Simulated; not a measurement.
# Ba2CoO6W, PBE: a self-consistent calculation at fixed positions

Program: an electronic-structure code (development build), plane waves with its own PAW datasets. The cell is strained, with displaced atoms. It was generated, and needn't be a real material.

## Input

Lengths are in Å, energies in eV and positions fractional. Keys for the starting density, mixing and convergence are left out.

```yaml
crystal:
  lattice:
    - [0.149251, 4.089908, 4.213115]
    - [4.05786, 0.024992, 4.337374]
    - [4.116685, 4.272992, -0.033833]
  atoms:
    - { symbol: Ba, position: [0.258642, 0.254961, 0.245806] }
    - { symbol: Ba, position: [0.75049, 0.732316, 0.756537] }
    - { symbol: Co, position: [0.979954, 0.973572, 0.015786] }
    - { symbol: O, position: [0.754491, 0.259601, 0.267327] }
    - { symbol: O, position: [0.263952, 0.728523, 0.255982] }
    - { symbol: O, position: [0.27972, 0.726372, 0.734353] }
    - { symbol: O, position: [0.729131, 0.247477, 0.769594] }
    - { symbol: O, position: [0.267865, 0.273352, 0.714802] }
    - { symbol: O, position: [0.739612, 0.749979, 0.285034] }
    - { symbol: W, position: [0.509935, 0.485571, 0.510672] }
kpoints:
  mp_grid: { grid: [4, 4, 4], shift: [0.5, 0.0, 0.5] }
magnetization:
  spin_polarized: false
scf:
  occupations: { method: fermi_dirac }
  lower_state_search: "off"
hamiltonian:
  pseudopotentials: { kind: paw }
  xc: pbe
basis:
  ecutwfc: 420
```

## Result

- Free energy: -30821.1149 eV per cell, -3082.1115 eV per atom (its zero depends on the PAW datasets)
- Energy extrapolated to zero smearing: -30821.0289 eV per cell
- Valence electrons: 87
- k-points at the start of the run: 32
- Spin: not polarised

Electrons near each atom are the smooth valence density's integral over a sphere (radii in Å: Ba 1.40, Co 1.39, O 0.95, W 1.40). The spheres may overlap, only waves up to 11 Å⁻¹ are summed, and the values aren't ionic charges.

| Atom | Electrons |
|---|---|
| Ba 1 | 7.37 |
| Ba 2 | 7.38 |
| Co 3 | 16.40 |
| O 4 | 5.70 |
| O 5 | 5.62 |
| O 6 | 5.73 |
| O 7 | 5.67 |
| O 8 | 5.66 |
| O 9 | 5.65 |
| W 10 | 13.12 |

Long-wave Fourier components of the smooth valence density, as its integral over the cell times exp(-iG·r), in electrons:

| h k l | d, Å | Re | Im |
|---|---|---|---|
| 0 0 1 | 4.900 | 1.73 | -0.86 |
| 1 1 1 | 4.854 | 4.14 | 3.24 |
| 0 1 0 | 4.801 | 0.83 | 1.47 |
| 1 0 0 | 4.619 | 1.15 | 2.54 |
| 1 1 0 | 4.289 | 22.8 | 5.66 |
| 1 0 1 | 4.163 | 22.9 | -1.25 |
| 0 1 1 | 4.008 | 23.2 | -0.38 |
| 0 1 -1 | 3.046 | 17.6 | 4.47 |
| 1 1 2 | 2.964 | 17.0 | 0.79 |
| 1 2 1 | 2.963 | 16.6 | 7.61 |
| 2 1 1 | 2.932 | 16.2 | 2.21 |
| 1 0 -1 | 2.895 | 16.8 | 4.63 |
| 1 -1 0 | 2.816 | 16.4 | 0.26 |
| 1 2 0 | 2.594 | 6.01 | 4.10 |

This state isn't known to be the ground state.
